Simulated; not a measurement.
# Ru3V3, RPBE: a self-consistent calculation at fixed positions

Program: an electronic-structure code (development build), plane waves with its own PAW datasets. The cell is a slab in vacuum. It was generated, and needn't be a real material.

## Input

Lengths are in Å, energies in eV and positions fractional. Keys for the starting density, mixing and convergence are left out.

```yaml
crystal:
  lattice:
    - [4.363835, 0.0, 0.0]
    - [0.016868, -3.069892, 0.0]
    - [0.0, 0.0, 21.94011306]
  atoms:
    - { symbol: Ru, position: [0.731946, 0.991778, 0.38741824] }
    - { symbol: Ru, position: [0.25308, 0.936558, 0.51325898] }
    - { symbol: Ru, position: [0.735557, 0.032561, 0.59902333] }
    - { symbol: V, position: [0.227844, 0.609767, 0.39494638] }
    - { symbol: V, position: [0.711624, 0.506319, 0.50091905] }
    - { symbol: V, position: [0.270499, 0.505193, 0.61258176] }
kpoints:
  mp_grid: { grid: [4, 6, 1], shift: [0.5, 0.0, 0.0] }
magnetization:
  spin_polarized: false
scf:
  occupations: { method: fermi_dirac }
  lower_state_search: "off"
hamiltonian:
  pseudopotentials: { kind: paw }
  xc: rpbe
efield:
  axis: 3
  dipole_correction: true
basis:
  ecutwfc: 420
```

## Result

- Free energy: -26404.8969 eV per cell, -4400.8161 eV per atom (its zero depends on the PAW datasets)
- Energy extrapolated to zero smearing: -26404.7444 eV per cell
- Valence electrons: 87
- k-points at the start of the run: 12
- Spin: not polarised

Electrons near each atom are the smooth valence density's integral over a sphere (radii in Å: Ru 1.40, V 1.40). The spheres may overlap, only waves up to 11 Å⁻¹ are summed, and the values aren't ionic charges.

| Atom | Electrons |
|---|---|
| Ru 1 | 14.95 |
| Ru 2 | 15.16 |
| Ru 3 | 15.09 |
| V 4 | 11.99 |
| V 5 | 12.20 |
| V 6 | 12.07 |

Long-wave Fourier components of the smooth valence density, as its integral over the cell times exp(-iG·r), in electrons:

| h k l | d, Å | Re | Im |
|---|---|---|---|
| 0 0 1 | 21.940 | -73.5 | 0.80 |
| 0 0 2 | 10.970 | 40.0 | -2.31 |
| 0 0 3 | 7.313 | -3.25 | 4.59 |
| 0 0 4 | 5.485 | -20.0 | -6.88 |
| 0 0 5 | 4.388 | 22.1 | 8.19 |
| 1 0 0 | 4.364 | -5.17 | 2.09 |
| 1 0 1 | 4.280 | 6.66 | -2.83 |
| 1 0 -1 | 4.280 | 2.46 | 0.18 |
| 1 0 2 | 4.055 | -5.57 | 1.84 |
| 1 0 -2 | 4.055 | -0.55 | -2.91 |
| 1 0 3 | 3.747 | 2.35 | 0.21 |
| 1 0 -3 | 3.747 | 0.51 | 4.77 |
| 0 0 6 | 3.657 | -6.17 | -7.95 |
| 1 0 4 | 3.415 | 0.92 | -2.30 |

This state isn't known to be the ground state.
